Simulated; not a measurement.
# Na5SCoO2, PBE: a self-consistent calculation at fixed positions

Program: an electronic-structure code (development build), plane waves with its own PAW datasets. The cell is a slab in vacuum. It was generated, and needn't be a real material.

## Input

Lengths are in Å, energies in eV and positions fractional. Keys for the starting density, mixing and convergence are left out.

```yaml
crystal:
  lattice:
    - [7.91084, 0.0, 0.0]
    - [0.126773, 4.448464, 0.0]
    - [0.0, 0.0, 19.29463427]
  atoms:
    - { symbol: Na, position: [0.500976, 0.988853, 0.44134387] }
    - { symbol: S, position: [0.505862, 0.475466, 0.55946302] }
    - { symbol: Na, position: [0.239868, 0.966869, 0.55291872] }
    - { symbol: Na, position: [0.254311, 0.51721, 0.44092974] }
    - { symbol: Na, position: [0.769741, 0.963406, 0.55753756] }
    - { symbol: Na, position: [0.734644, 0.498017, 0.44053699] }
    - { symbol: Co, position: [0.995227, 0.008213, 0.45020701] }
    - { symbol: O, position: [0.22528, 0.001502, 0.44278922] }
    - { symbol: O, position: [0.80393, 0.982139, 0.45152983] }
kpoints:
  mp_grid: { grid: [3, 4, 1], shift: [0.5, 0.0, 0.0] }
magnetization:
  spin_polarized: true
scf:
  occupations: { method: fermi_dirac }
hamiltonian:
  pseudopotentials: { kind: paw }
  xc: pbe
efield:
  axis: 3
  dipole_correction: true
basis:
  ecutwfc: 420
```

## Result

- Free energy: -14596.7040 eV per cell, -1621.8560 eV per atom (its zero depends on the PAW datasets)
- Energy extrapolated to zero smearing: -14596.6770 eV per cell
- Valence electrons: 80
- k-points at the start of the run: 7
- Spin: collinear
- Total spin moment of the cell: about 2.1 μB

Electrons near each atom are the smooth valence density's integral over a sphere (radii in Å: Na 1.40, S 1.32, Co 1.39, O 0.95). The spheres may overlap, only waves up to 11 Å⁻¹ are summed, and the values aren't ionic charges. The spin moments are the program's own, from other spheres that don't overlap.

| Atom | Electrons | Spin moment, μB |
|---|---|---|
| Na 1 | 8.39 | 0.00 |
| S 2 | 5.17 | 0.00 |
| Na 3 | 8.37 | 0.00 |
| Na 4 | 8.44 | 0.00 |
| Na 5 | 8.41 | 0.00 |
| Na 6 | 8.38 | 0.00 |
| Co 7 | 18.17 | 1.44 |
| O 8 | 5.67 | 0.14 |
| O 9 | 5.93 | 0.16 |

Long-wave Fourier components of the smooth valence density, as its integral over the cell times exp(-iG·r), in electrons:

| h k l | d, Å | Re | Im |
|---|---|---|---|
| 0 0 1 | 19.295 | -74.5 | -10.5 |
| 0 0 2 | 9.647 | 59.2 | 19.5 |
| 1 0 0 | 7.908 | 5.58 | 0.30 |
| 1 0 1 | 7.317 | -6.14 | -4.51 |
| 1 0 -1 | 7.317 | -5.03 | 3.91 |
| 0 0 3 | 6.431 | -37.3 | -25.6 |
| 1 0 2 | 6.116 | 6.40 | 7.91 |
| 1 0 -2 | 6.116 | 4.64 | -7.29 |
| 1 0 3 | 4.990 | -5.99 | -9.98 |
| 1 0 -3 | 4.990 | -4.31 | 9.35 |
| 0 0 4 | 4.824 | 12.9 | 28.2 |
| 0 1 0 | 4.449 | 28.3 | 3.62 |
| 0 1 1 | 4.335 | -27.3 | -5.33 |
| 0 1 -1 | 4.335 | -26.3 | -1.47 |

This state isn't known to be the ground state.
